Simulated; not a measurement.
# O2, PBE: a self-consistent calculation at fixed positions

Program: an electronic-structure code (development build), plane waves with its own PAW datasets. The system is an isolated atom, molecule or cluster in a periodic box.

## Input

Lengths are in Å, energies in eV and positions fractional. Keys for the starting density, mixing and convergence are left out.

```yaml
crystal:
  lattice:
    - [12.93416, 0.0, 0.0]
    - [0.0, 10.949229, 0.0]
    - [0.0, 0.0, 9.098139]
  atoms:
    - { symbol: O, position: [0.209335, 0.543278, 0.062952] }
    - { symbol: O, position: [0.283687, 0.479835, 0.107289] }
kpoints:
  mp_grid: { grid: [1, 1, 1], shift: [0.0, 0.0, 0.0] }
magnetization:
  spin_polarized: false
scf:
  occupations: { method: fermi_dirac }
  lower_state_search: "off"
hamiltonian:
  pseudopotentials: { kind: paw }
  xc: pbe
basis:
  ecutwfc: 420
```

## Result

- Free energy: -1129.0381 eV per cell, -564.5191 eV per atom (its zero depends on the PAW datasets)
- Energy extrapolated to zero smearing: -1128.8995 eV per cell
- Valence electrons: 12
- k-points at the start of the run: 1
- Spin: not polarised

Electrons near each atom are the smooth valence density's integral over a sphere (radii in Å: O 0.95). The spheres may overlap, only waves up to 11 Å⁻¹ are summed, and the values aren't ionic charges.

| Atom | Electrons |
|---|---|
| O 1 | 5.75 |
| O 2 | 5.75 |

Long-wave Fourier components of the smooth valence density, as its integral over the cell times exp(-iG·r), in electrons:

| h k l | d, Å | Re | Im |
|---|---|---|---|
| 1 0 0 | 12.934 | 0.25 | -11.4 |
| 0 1 0 | 10.949 | -11.4 | 0.83 |
| 0 0 1 | 9.098 | 9.81 | -5.81 |
| 1 1 0 | 8.357 | 0.58 | 11.4 |
| 1 -1 0 | 8.357 | -0.98 | 10.3 |
| 1 0 1 | 7.441 | -5.15 | -9.14 |
| 1 0 -1 | 7.441 | 5.93 | -9.53 |
| 0 1 1 | 6.998 | -9.17 | 6.38 |
| 0 1 -1 | 6.998 | -9.44 | -4.70 |
| 2 0 0 | 6.467 | -9.85 | -0.43 |
| 1 1 1 | 6.155 | 5.97 | 9.00 |
| 1 1 -1 | 6.155 | -5.08 | 9.65 |
| 1 -1 1 | 6.155 | 3.92 | 8.31 |
| 1 -1 -1 | 6.155 | -6.17 | 8.48 |

This state isn't known to be the ground state.
